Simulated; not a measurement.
# Lu2, PBE: a self-consistent calculation at fixed positions

Program: an electronic-structure code (development build), plane waves with its own PAW datasets. The cell is a known structure type with other elements put in, at an estimated volume. It was generated, and needn't be a real material.

## Input

Lengths are in Å, energies in eV and positions fractional. Keys for the starting density, mixing and convergence are left out.

```yaml
crystal:
  lattice:
    - [3.408137, 0.0, 0.0]
    - [-1.704069, 2.951535, 0.0]
    - [0.0, 0.0, 5.420213]
  atoms:
    - { symbol: Lu, position: [0.33333, 0.66667, 0.25] }
    - { symbol: Lu, position: [0.66666, 0.33333, 0.75] }
kpoints:
  mp_grid: { grid: [6, 6, 4], shift: [0.0, 0.0, 0.0] }
magnetization:
  spin_polarized: false
scf:
  occupations: { method: methfessel_paxton, width: 0.0327 }
  lower_state_search: "off"
hamiltonian:
  pseudopotentials: { kind: paw }
  xc: pbe
basis:
  ecutwfc: 420
```

## Result

- Free energy: -29464.8321 eV per cell, -14732.4160 eV per atom (its zero depends on the PAW datasets)
- Energy extrapolated to zero smearing: -29464.8320 eV per cell
- Valence electrons: 50
- k-points at the start of the run: 21
- Spin: not polarised

Electrons near each atom are the smooth valence density's integral over a sphere (radii in Å: Lu 1.40). The spheres may overlap, only waves up to 11 Å⁻¹ are summed, and the values aren't ionic charges.

| Atom | Electrons |
|---|---|
| Lu 1 | 22.91 |
| Lu 2 | 22.91 |

Long-wave Fourier components of the smooth valence density, as its integral over the cell times exp(-iG·r), in electrons:

| h k l | d, Å | Re | Im |
|---|---|---|---|
| 0 1 0 | 2.951 | -17.0 | 0.00 |
| 1 0 0 | 2.951 | -17.0 | 0.00 |
| 1 -1 0 | 2.951 | -17.0 | 0.00 |
| 0 0 2 | 2.710 | -32.1 | 0.00 |
| 1 0 1 | 2.592 | -27.0 | 0.00 |
| 1 0 -1 | 2.592 | 27.0 | 0.00 |
| 1 -1 1 | 2.592 | 27.0 | 0.00 |
| 1 -1 -1 | 2.592 | -27.0 | 0.00 |
| 0 1 1 | 2.592 | 27.0 | 0.00 |
| 0 1 -1 | 2.592 | -27.0 | 0.00 |
| 1 0 2 | 1.996 | 12.6 | 0.00 |
| 1 0 -2 | 1.996 | 12.6 | 0.00 |
| 1 -1 2 | 1.996 | 12.6 | 0.00 |
| 1 -1 -2 | 1.996 | 12.6 | 0.00 |

This state isn't known to be the ground state.
